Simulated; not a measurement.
# TiS, PBE: a self-consistent calculation at fixed positions

Program: an electronic-structure code (development build), plane waves with its own PAW datasets. The cell is a known structure type with other elements put in, at an estimated volume. It was generated, and needn't be a real material.

## Input

Lengths are in Å, energies in eV and positions fractional. Keys for the starting density, mixing and convergence are left out.

```yaml
crystal:
  lattice:
    - [0.0, 2.520715, 2.520715]
    - [2.520715, 0.0, 2.520715]
    - [2.520715, 2.520715, 0.0]
  atoms:
    - { symbol: Ti, position: [0.0, 0.0, 0.0] }
    - { symbol: S, position: [0.5, 0.5, 0.5] }
kpoints:
  mp_grid: { grid: [6, 6, 6], shift: [0.0, 0.0, 0.0] }
magnetization:
  spin_polarized: false
scf:
  occupations: { method: fermi_dirac }
  lower_state_search: "off"
hamiltonian:
  pseudopotentials: { kind: paw }
  xc: pbe
basis:
  ecutwfc: 420
```

## Result

- Free energy: -3404.1506 eV per cell, -1702.0753 eV per atom (its zero depends on the PAW datasets)
- Energy extrapolated to zero smearing: -3404.1054 eV per cell
- Valence electrons: 18
- k-points at the start of the run: 16
- Spin: not polarised

Electrons near each atom are the smooth valence density's integral over a sphere (radii in Å: Ti 1.40, S 1.32). The spheres may overlap, only waves up to 11 Å⁻¹ are summed, and the values aren't ionic charges.

| Atom | Electrons |
|---|---|
| Ti 1 | 10.96 |
| S 2 | 5.59 |

Long-wave Fourier components of the smooth valence density, as the integral over the cell of the density times exp(-iG·r), in electrons:

| h k l | d, Å | Re | Im |
|---|---|---|---|
| 0 0 1 | 2.911 | 4.62 | 0.00 |
| 0 1 0 | 2.911 | 4.62 | 0.00 |
| 1 0 0 | 2.911 | 4.62 | 0.00 |
| 1 1 1 | 2.911 | 4.62 | 0.00 |
| 0 1 1 | 2.521 | 8.08 | 0.00 |
| 1 0 1 | 2.521 | 8.08 | 0.00 |
| 1 1 0 | 2.521 | 8.08 | 0.00 |
| 0 1 -1 | 1.782 | 4.53 | 0.00 |
| 1 0 -1 | 1.782 | 4.53 | 0.00 |
| 1 1 2 | 1.782 | 4.53 | 0.00 |
| 1 2 1 | 1.782 | 4.53 | 0.00 |
| 1 -1 0 | 1.782 | 4.53 | 0.00 |
| 2 1 1 | 1.782 | 4.53 | 0.00 |
| 0 1 2 | 1.520 | 3.13 | 0.00 |

This state isn't known to be the ground state.
